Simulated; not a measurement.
# Pr6Se8, PBE: a self-consistent calculation at fixed positions

Program: an electronic-structure code (development build), plane waves with its own PAW datasets. The cell is a known structure type with other elements put in, then strained and with its atoms displaced. It was generated, and needn't be a real material.

## Input

Lengths are in Å, energies in eV and positions fractional. Keys for the starting density, mixing and convergence are left out.

```yaml
crystal:
  lattice:
    - [-4.397801, 4.562907, 4.51538]
    - [4.361628, -4.685854, 4.602155]
    - [4.404228, 4.692281, -4.638328]
  atoms:
    - { symbol: Pr, position: [0.253835, 0.62966, 0.356352] }
    - { symbol: Pr, position: [0.364812, 0.267154, 0.647156] }
    - { symbol: Pr, position: [0.765159, 0.851502, 0.143833] }
    - { symbol: Pr, position: [0.145045, 0.787734, 0.89772] }
    - { symbol: Pr, position: [0.62375, 0.369157, 0.27298] }
    - { symbol: Pr, position: [0.884404, 0.108708, 0.735409] }
    - { symbol: Se, position: [0.169337, 0.159437, 0.16818] }
    - { symbol: Se, position: [0.825552, 0.510756, 0.004346] }
    - { symbol: Se, position: [0.486086, 0.002193, 0.352433] }
    - { symbol: Se, position: [0.954083, 0.828533, 0.457091] }
    - { symbol: Se, position: [0.370614, 0.491076, 0.977671] }
    - { symbol: Se, position: [0.649855, 0.660876, 0.700193] }
    - { symbol: Se, position: [0.998314, 0.317197, 0.502346] }
    - { symbol: Se, position: [0.500829, 0.994501, 0.813929] }
kpoints:
  mp_grid: { grid: [3, 3, 3], shift: [0.0, 0.5, 0.5] }
magnetization:
  spin_polarized: false
scf:
  occupations: { method: fermi_dirac }
  lower_state_search: "off"
hamiltonian:
  pseudopotentials: { kind: paw }
  xc: pbe
basis:
  ecutwfc: 420
```

## Result

- Free energy: -85380.4629 eV per cell, -6098.6045 eV per atom (its zero depends on the PAW datasets)
- Energy extrapolated to zero smearing: -85378.9759 eV per cell
- Valence electrons: 206
- k-points at the start of the run: 14
- Spin: not polarised

Electrons near each atom are the smooth valence density's integral over a sphere (radii in Å: Pr 1.40, Se 1.40). The spheres may overlap, only waves up to 11 Å⁻¹ are summed, and the values aren't ionic charges.

| Atom | Electrons |
|---|---|
| Pr 1 | 10.36 |
| Pr 2 | 10.54 |
| Pr 3 | 10.57 |
| Pr 4 | 10.38 |
| Pr 5 | 10.36 |
| Pr 6 | 10.39 |
| Se 7 | 15.11 |
| Se 8 | 15.11 |
| Se 9 | 15.10 |
| Se 10 | 15.25 |
| Se 11 | 15.24 |
| Se 12 | 15.09 |
| Se 13 | 15.07 |
| Se 14 | 15.03 |

Long-wave Fourier components of the smooth valence density, as the integral over the cell of the density times exp(-iG·r), in electrons:

| h k l | d, Å | Re | Im |
|---|---|---|---|
| 0 1 -1 | 6.582 | -9.82 | 7.87 |
| 1 0 0 | 6.408 | -4.86 | 2.69 |
| 0 0 1 | 6.367 | -0.38 | -0.79 |
| 1 -1 0 | 6.359 | 14.0 | -2.87 |
| 1 0 -1 | 6.344 | -2.85 | 6.95 |
| 0 1 0 | 6.293 | 2.49 | 1.55 |
| 1 -1 1 | 4.626 | -2.43 | -7.55 |
| 1 1 -1 | 4.557 | 0.41 | -4.22 |
| 1 -1 -1 | 4.383 | 13.9 | -10.1 |
| 0 1 -2 | 3.773 | -13.2 | -4.30 |
| 1 -2 1 | 3.759 | 11.1 | -5.88 |
| 1 1 -2 | 3.749 | 28.9 | -3.96 |
| 0 2 -1 | 3.727 | 20.8 | -9.43 |
| 2 -1 0 | 3.704 | 24.3 | 4.54 |

This state isn't known to be the ground state. Spin polarisation was switched off, and a magnetic state may lie much lower.
